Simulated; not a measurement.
# Re2O4, LDA +U with spin-orbit coupling: a self-consistent calculation at fixed positions

Program: an electronic-structure code (development build), plane waves with its own PAW datasets. The cell is a known structure type with other elements put in, at an estimated volume. It was generated, and needn't be a real material.

## Input

Lengths are in Å, energies in eV and positions fractional. Keys for the starting density, mixing and convergence are left out.

```yaml
crystal:
  lattice:
    - [4.56634256, 0.0, 0.0]
    - [0.0, 4.56634256, 0.0]
    - [0.0, 0.0, 3.00169294]
  atoms:
    - { symbol: Re, position: [0.0, 0.0, 0.0] }
    - { symbol: Re, position: [0.5, 0.5, 0.5] }
    - { symbol: O, position: [0.304, 0.304, 0.0] }
    - { symbol: O, position: [0.696, 0.696, 0.0] }
    - { symbol: O, position: [0.804, 0.196, 0.5] }
    - { symbol: O, position: [0.196, 0.804, 0.5] }
kpoints:
  mp_grid: { grid: [4, 4, 6], shift: [0.5, 0.5, 0.0] }
magnetization:
  noncollinear: true
  spin_orbit: true
scf:
  occupations: { method: fermi_dirac }
hamiltonian:
  pseudopotentials: { kind: paw_fr }
  xc: lda
  hubbard:
    projectors: all-electron-ortho-atomic
    sites: [{ species: Re, l: d, u_eff: 1.27 }]
basis:
  ecutwfc: 420
```

## Result

- Free energy: -23483.0606 eV per cell, -3913.8434 eV per atom (its zero depends on the PAW datasets)
- Energy extrapolated to zero smearing: -23482.9852 eV per cell
- Valence electrons: 54
- k-points at the start of the run: 12
- Spin: spinor wavefunctions, with every site's spin moment under 0.01 μB

Electrons near each atom are the smooth valence density's integral over a sphere (radii in Å: Re 1.40, O 0.95). The spheres may overlap, only waves up to 11 Å⁻¹ are summed, and the values aren't ionic charges.

| Atom | Electrons |
|---|---|
| Re 1 | 14.54 |
| Re 2 | 14.54 |
| O 3 | 5.85 |
| O 4 | 5.85 |
| O 5 | 5.85 |
| O 6 | 5.85 |

Eigenvalues of the Hubbard occupation matrices (spin and orbital together):

- Re 1 5d: 0.36 0.36 0.37 0.37 0.42 0.42 0.71 0.71 0.74 0.74
- Re 2 5d: 0.36 0.36 0.37 0.37 0.42 0.42 0.71 0.71 0.74 0.74

Long-wave Fourier components of the smooth valence density, as its integral over the cell times exp(-iG·r), in electrons:

| h k l | d, Å | Re | Im |
|---|---|---|---|
| 1 1 0 | 3.229 | 19.4 | 0.00 |
| 1 -1 0 | 3.229 | 19.4 | 0.00 |
| 0 1 1 | 2.508 | 8.10 | 0.00 |
| 0 1 -1 | 2.508 | 8.10 | 0.00 |
| 1 0 1 | 2.508 | 8.10 | 0.00 |
| 1 0 -1 | 2.508 | 8.10 | 0.00 |
| 0 2 0 | 2.283 | 0.60 | 0.00 |
| 2 0 0 | 2.283 | 0.60 | 0.00 |
| 1 1 1 | 2.199 | -12.0 | 0.00 |
| 1 1 -1 | 2.199 | -12.0 | 0.00 |
| 1 -1 1 | 2.199 | 12.0 | 0.00 |
| 1 -1 -1 | 2.199 | 12.0 | 0.00 |
| 1 2 0 | 2.042 | 7.34 | 0.00 |
| 1 -2 0 | 2.042 | -7.34 | 0.00 |

A later search on this cell and these settings reached a lower state, so the state above isn't the ground state.
